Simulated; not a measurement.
# Co3YB2, PBE: a self-consistent calculation at fixed positions

Program: an electronic-structure code (development build), plane waves with its own PAW datasets. The cell matches entry 1510628 of the Crystallography Open Database, at 0.981 times its volume per atom.

## Input

Lengths are in Å, energies in eV and positions fractional. Keys for the starting density, mixing and convergence are left out.

```yaml
crystal:
  lattice:
    - [2.508945, 4.345616, 0.0]
    - [-2.508945, 4.345616, 0.0]
    - [0.0, 0.0, 3.015105]
  atoms:
    - { symbol: Co, position: [0.5, 0.5, 0.5] }
    - { symbol: Co, position: [0.5, 0.0, 0.5] }
    - { symbol: Co, position: [0.0, 0.5, 0.5] }
    - { symbol: "Y", position: [0.0, 0.0, 0.0] }
    - { symbol: B, position: [0.3333, 0.3334, 0.0] }
    - { symbol: B, position: [0.6666, 0.6667, 0.0] }
kpoints:
  mp_grid: { grid: [4, 4, 6], shift: [0.0, 0.0, 0.5] }
magnetization:
  spin_polarized: false
scf:
  occupations: { method: fermi_dirac, width: 0.0894 }
  lower_state_search: "off"
hamiltonian:
  pseudopotentials: { kind: paw }
  xc: pbe
basis:
  ecutwfc: 420
```

## Result

- Free energy: -19541.9445 eV per cell, -3256.9907 eV per atom (its zero depends on the PAW datasets)
- Energy extrapolated to zero smearing: -19541.8952 eV per cell
- Valence electrons: 68
- k-points at the start of the run: 21
- Spin: not polarised

Electrons near each atom are the smooth valence density's integral over a sphere (radii in Å: Co 1.39, Y 1.40, B 1.15). The spheres may overlap, only waves up to 11 Å⁻¹ are summed, and the values aren't ionic charges.

| Atom | Electrons |
|---|---|
| Co 1 | 17.38 |
| Co 2 | 17.38 |
| Co 3 | 17.38 |
| Y 4 | 9.00 |
| B 5 | 2.99 |
| B 6 | 2.99 |

Long-wave Fourier components of the smooth valence density, as its integral over the cell times exp(-iG·r), in electrons:

| h k l | d, Å | Re | Im |
|---|---|---|---|
| 0 1 0 | 4.346 | -9.22 | 0.00 |
| 1 0 0 | 4.346 | -9.22 | 0.00 |
| 1 1 0 | 4.346 | -9.22 | 0.00 |
| 0 0 1 | 3.015 | -29.9 | 0.00 |
| 1 -1 0 | 2.509 | -5.36 | 0.00 |
| 1 2 0 | 2.509 | -5.36 | 0.00 |
| 2 1 0 | 2.509 | -5.36 | 0.00 |
| 0 1 1 | 2.477 | 14.4 | 0.00 |
| 0 1 -1 | 2.477 | 14.4 | 0.00 |
| 1 0 1 | 2.477 | 14.4 | 0.00 |
| 1 0 -1 | 2.477 | 14.4 | 0.00 |
| 1 1 1 | 2.477 | 14.4 | 0.00 |
| 1 1 -1 | 2.477 | 14.4 | 0.00 |
| 0 2 0 | 2.173 | 33.2 | 0.00 |

This state isn't known to be the ground state.
